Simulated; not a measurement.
# InNSc3, PBE with spin-orbit coupling: a self-consistent calculation at fixed positions

Program: an electronic-structure code (development build), plane waves with its own PAW datasets. The cell is strained, with displaced atoms. It was generated, and needn't be a real material.

## Input

Lengths are in Å, energies in eV and positions fractional. Keys for the starting density, mixing and convergence are left out.

```yaml
crystal:
  lattice:
    - [4.558989, 0.016236, -0.01243]
    - [0.016236, 4.536854, -0.001608]
    - [-0.01243, -0.001608, 4.535112]
  atoms:
    - { symbol: In, position: [0.017558, 0.040782, 0.015581] }
    - { symbol: "N", position: [0.478998, 0.533364, 0.576476] }
    - { symbol: Sc, position: [0.555946, 0.537698, 0.030086] }
    - { symbol: Sc, position: [0.015191, 0.454254, 0.530495] }
    - { symbol: Sc, position: [0.519422, 0.01767, 0.514832] }
kpoints:
  mp_grid: { grid: [4, 4, 4], shift: [0.5, 0.0, 0.0] }
magnetization:
  noncollinear: true
  spin_orbit: true
scf:
  occupations: { method: fermi_dirac, width: 0.033 }
hamiltonian:
  pseudopotentials: { kind: paw_fr }
  xc: pbe
basis:
  ecutwfc: 420
```

## Result

- Free energy: -12396.0439 eV per cell, -2479.2088 eV per atom (its zero depends on the PAW datasets)
- Energy extrapolated to zero smearing: -12396.0379 eV per cell
- Valence electrons: 51
- k-points at the start of the run: 32
- Spin: spinor wavefunctions, with every site's spin moment under 0.01 μB

Electrons near each atom are the smooth valence density's integral over a sphere (radii in Å: In 1.40, N 1.02, Sc 1.40). The spheres may overlap, only waves up to 11 Å⁻¹ are summed, and the values aren't ionic charges.

| Atom | Electrons |
|---|---|
| In 1 | 11.63 |
| N 2 | 4.86 |
| Sc 3 | 9.68 |
| Sc 4 | 9.67 |
| Sc 5 | 9.62 |

Long-wave Fourier components of the smooth valence density, as its integral over the cell times exp(-iG·r), in electrons:

| h k l | d, Å | Re | Im |
|---|---|---|---|
| 1 0 0 | 4.559 | -2.02 | 1.43 |
| 0 1 0 | 4.537 | -2.24 | -3.02 |
| 0 0 1 | 4.535 | -2.06 | 1.80 |
| 1 1 0 | 3.227 | 3.69 | -6.62 |
| 1 0 -1 | 3.224 | 4.46 | 2.29 |
| 0 1 -1 | 3.208 | 4.03 | 3.23 |
| 1 0 1 | 3.206 | 5.69 | 0.98 |
| 0 1 1 | 3.206 | 4.35 | -0.40 |
| 1 -1 0 | 3.204 | 5.13 | 4.22 |
| 1 1 -1 | 2.635 | 19.5 | -3.87 |
| 1 1 1 | 2.624 | 18.2 | -7.03 |
| 1 -1 -1 | 2.621 | 20.9 | -0.89 |
| 1 -1 1 | 2.613 | 19.0 | -4.53 |
| 2 0 0 | 2.279 | 21.1 | -5.75 |

This state isn't known to be the ground state.
